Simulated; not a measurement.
# P4K4Pd2, r2SCAN +U: a self-consistent calculation at fixed positions

Program: an electronic-structure code (development build), plane waves with its own PAW datasets. The cell is strained, with displaced atoms. It was generated, and needn't be a real material.

## Input

Lengths are in Å, energies in eV and positions fractional. Keys for the starting density, mixing and convergence are left out.

```yaml
crystal:
  lattice:
    - [6.473467, -0.01449, 0.010318]
    - [3.252578, -7.099892, -0.002385]
    - [-0.009579, -0.006405, -6.039417]
  atoms:
    - { symbol: P, position: [0.267651, 0.796484, 0.733646] }
    - { symbol: P, position: [0.723747, 0.212617, 0.262059] }
    - { symbol: P, position: [0.07572, 0.18426, 0.23258] }
    - { symbol: P, position: [0.940848, 0.793591, 0.713977] }
    - { symbol: K, position: [0.388723, 0.149155, 0.750767] }
    - { symbol: K, position: [0.583999, 0.828471, 0.236284] }
    - { symbol: Pd, position: [0.990749, 0.009595, 0.002458] }
    - { symbol: Pd, position: [0.015045, 0.995773, 0.47186] }
    - { symbol: K, position: [0.695907, 0.567908, 0.764163] }
    - { symbol: K, position: [0.270285, 0.42809, 0.277573] }
kpoints:
  mp_grid: { grid: [3, 3, 3], shift: [0.0, 0.5, 0.5] }
magnetization:
  spin_polarized: false
scf:
  occupations: { method: cold, width: 0.031 }
hamiltonian:
  pseudopotentials: { kind: paw }
  xc: r2scan
  hubbard:
    projectors: all-electron-ortho-atomic
    sites: [{ species: Pd, l: d, u_eff: 1.57 }]
basis:
  ecutwfc: 500
```

## Result

- Free energy: -23180.5946 eV per cell, -2318.0595 eV per atom (its zero depends on the PAW datasets)
- Energy extrapolated to zero smearing: -23180.5946 eV per cell
- Valence electrons: 92
- k-points at the start of the run: 14
- Spin: not polarised

Electrons near each atom are the smooth valence density's integral over a sphere (radii in Å: P 1.39, K 1.40, Pd 1.40). The spheres may overlap, only waves up to 11 Å⁻¹ are summed, and the values aren't ionic charges.

| Atom | Electrons |
|---|---|
| P 1 | 4.85 |
| P 2 | 4.79 |
| P 3 | 5.14 |
| P 4 | 4.76 |
| K 5 | 7.83 |
| K 6 | 7.82 |
| Pd 7 | 17.62 |
| Pd 8 | 17.79 |
| K 9 | 7.96 |
| K 10 | 7.95 |

Eigenvalues of the Hubbard occupation matrices (for one spin):

- Pd 7 4d: 0.79 0.95 0.98 0.99 0.99
- Pd 8 4d: 0.79 0.95 0.98 0.98 0.99

Long-wave Fourier components of the smooth valence density, as the integral over the cell of the density times exp(-iG·r), in electrons:

| h k l | d, Å | Re | Im |
|---|---|---|---|
| 0 1 0 | 7.093 | 32.5 | -0.02 |
| 0 0 1 | 6.039 | -0.87 | -3.06 |
| 1 1 0 | 5.899 | 22.2 | -3.61 |
| 1 0 0 | 5.879 | 22.6 | -2.38 |
| 0 1 1 | 4.603 | -6.15 | -3.65 |
| 0 1 -1 | 4.593 | 7.77 | 1.23 |
| 1 1 -1 | 4.224 | -4.21 | 0.23 |
| 1 0 -1 | 4.221 | 1.23 | 6.95 |
| 1 1 1 | 4.216 | 3.46 | -4.12 |
| 1 0 1 | 4.205 | -2.31 | 0.53 |
| 1 2 0 | 3.826 | 30.5 | -1.52 |
| 1 -1 0 | 3.810 | 33.3 | -0.11 |
| 0 2 0 | 3.546 | 20.5 | -1.69 |
| 2 1 0 | 3.237 | 40.3 | 3.56 |

This state isn't known to be the ground state.
